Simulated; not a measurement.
# SnSe2, PBE: a self-consistent calculation at fixed positions

Program: an electronic-structure code (development build), plane waves with its own PAW datasets. The cell matches entry 1548807 of the Crystallography Open Database, at 1.000 times its volume per atom.

## Input

Lengths are in Å, energies in eV and positions fractional. Keys for the starting density, mixing and convergence are left out.

```yaml
crystal:
  lattice:
    - [1.905499, 3.300419, 0.0]
    - [-1.905499, 3.300419, 0.0]
    - [0.0, 0.0, 6.135998]
  atoms:
    - { symbol: Sn, position: [0.0, 0.0, 0.0] }
    - { symbol: Se, position: [0.3333, 0.3334, 0.249] }
    - { symbol: Se, position: [0.6667, 0.6666, 0.751] }
kpoints:
  mp_grid: { grid: [5, 5, 3], shift: [0.0, 0.0, 0.0] }
magnetization:
  spin_polarized: false
scf:
  occupations: { method: cold, width: 0.2973 }
  lower_state_search: "off"
hamiltonian:
  pseudopotentials: { kind: paw }
  xc: pbe
basis:
  ecutwfc: 420
```

## Result

- Free energy: -16963.2383 eV per cell, -5654.4128 eV per atom (its zero depends on the PAW datasets)
- Energy extrapolated to zero smearing: -16963.2383 eV per cell
- Valence electrons: 46
- k-points at the start of the run: 24
- Spin: not polarised

Electrons near each atom are the smooth valence density's integral over a sphere (radii in Å: Sn 1.40, Se 1.40). The spheres may overlap, only waves up to 11 Å⁻¹ are summed, and the values aren't ionic charges.

| Atom | Electrons |
|---|---|
| Sn 1 | 12.26 |
| Se 2 | 15.06 |
| Se 3 | 15.06 |

Long-wave Fourier components of the smooth valence density, as its integral over the cell times exp(-iG·r), in electrons:

| h k l | d, Å | Re | Im |
|---|---|---|---|
| 0 0 1 | 6.136 | 12.1 | 0.00 |
| 0 1 0 | 3.300 | -2.83 | 0.00 |
| 1 0 0 | 3.300 | -2.81 | 0.00 |
| 1 1 0 | 3.300 | -2.81 | 0.00 |
| 0 0 2 | 3.068 | -13.7 | 0.00 |
| 0 1 1 | 2.907 | -10.7 | 0.00 |
| 0 1 -1 | 2.907 | 26.3 | 0.00 |
| 1 0 1 | 2.907 | -10.7 | 0.00 |
| 1 0 -1 | 2.907 | 26.3 | 0.00 |
| 1 1 1 | 2.907 | 26.3 | 0.00 |
| 1 1 -1 | 2.907 | -10.7 | 0.00 |
| 0 1 2 | 2.247 | 14.5 | 0.00 |
| 0 1 -2 | 2.247 | 15.0 | 0.00 |
| 1 0 2 | 2.247 | 14.5 | 0.00 |

This state isn't known to be the ground state.
